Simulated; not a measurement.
# Pu2Si4, r2SCAN +U: a self-consistent calculation at fixed positions

Program: an electronic-structure code (development build), plane waves with its own PAW datasets. The cell is a known structure type with other elements put in, at an estimated volume. It was generated, and needn't be a real material.

## Input

Lengths are in Å, energies in eV and positions fractional. Keys for the starting density, mixing and convergence are left out.

```yaml
crystal:
  lattice:
    - [0.0, 3.995314, 0.0]
    - [3.995314, 0.0, 0.0]
    - [1.997657, 1.997657, -6.915936]
  atoms:
    - { symbol: Pu, position: [0.0, 0.0, 0.0] }
    - { symbol: Pu, position: [0.75, 0.25, 0.5] }
    - { symbol: Si, position: [0.417, 0.417, 0.166] }
    - { symbol: Si, position: [0.167, 0.667, 0.666] }
    - { symbol: Si, position: [0.333, 0.833, 0.334] }
    - { symbol: Si, position: [0.583, 0.583, 0.834] }
kpoints:
  mp_grid: { grid: [5, 5, 3], shift: [0.0, 0.0, 0.5] }
magnetization:
  spin_polarized: false
scf:
  occupations: { method: methfessel_paxton, width: 0.1797 }
hamiltonian:
  pseudopotentials: { kind: paw }
  xc: r2scan
  hubbard:
    projectors: all-electron-ortho-atomic
    sites: [{ species: Pu, l: f, u_eff: 2.35 }]
basis:
  ecutwfc: 500
```

## Result

- Free energy: -32708.4196 eV per cell, -5451.4033 eV per atom (its zero depends on the PAW datasets)
- Energy extrapolated to zero smearing: -32708.4227 eV per cell
- Valence electrons: 48
- k-points at the start of the run: 38 (the crystal's symmetry wasn't imposed)
- Spin: not polarised

Electrons near each atom are the smooth valence density's integral over a sphere (radii in Å: Pu 1.40, Si 1.40). The spheres may overlap, only waves up to 11 Å⁻¹ are summed, and the values aren't ionic charges.

| Atom | Electrons |
|---|---|
| Pu 1 | 13.34 |
| Pu 2 | 13.34 |
| Si 3 | 3.78 |
| Si 4 | 3.78 |
| Si 5 | 3.78 |
| Si 6 | 3.78 |

Eigenvalues of the Hubbard occupation matrices (for one spin):

- Pu 1 5f: 0.02 0.02 0.03 0.03 0.86 0.89 0.90
- Pu 2 5f: 0.02 0.02 0.03 0.03 0.86 0.89 0.90

Long-wave Fourier components of the smooth valence density, as the integral over the cell of the density times exp(-iG·r), in electrons:

| h k l | d, Å | Re | Im |
|---|---|---|---|
| 0 1 0 | 3.838 | 6.56 | -6.56 |
| 0 1 1 | 3.838 | 6.53 | 6.52 |
| 1 0 0 | 3.838 | 6.56 | 6.56 |
| 1 0 1 | 3.838 | 6.53 | -6.53 |
| 0 0 2 | 3.458 | 14.6 | 0.00 |
| 0 1 2 | 3.019 | 7.42 | -7.42 |
| 0 1 -1 | 3.019 | 7.43 | 7.43 |
| 1 0 2 | 3.019 | 7.42 | 7.42 |
| 1 0 -1 | 3.019 | 7.43 | -7.43 |
| 1 -1 0 | 2.825 | 0.00 | 0.04 |
| 1 1 0 | 2.615 | 13.4 | 0.00 |
| 1 1 2 | 2.615 | 13.4 | 0.00 |
| 1 -1 1 | 2.615 | 13.3 | 0.00 |
| 1 -1 -1 | 2.615 | 13.3 | 0.00 |

This state isn't known to be the ground state.
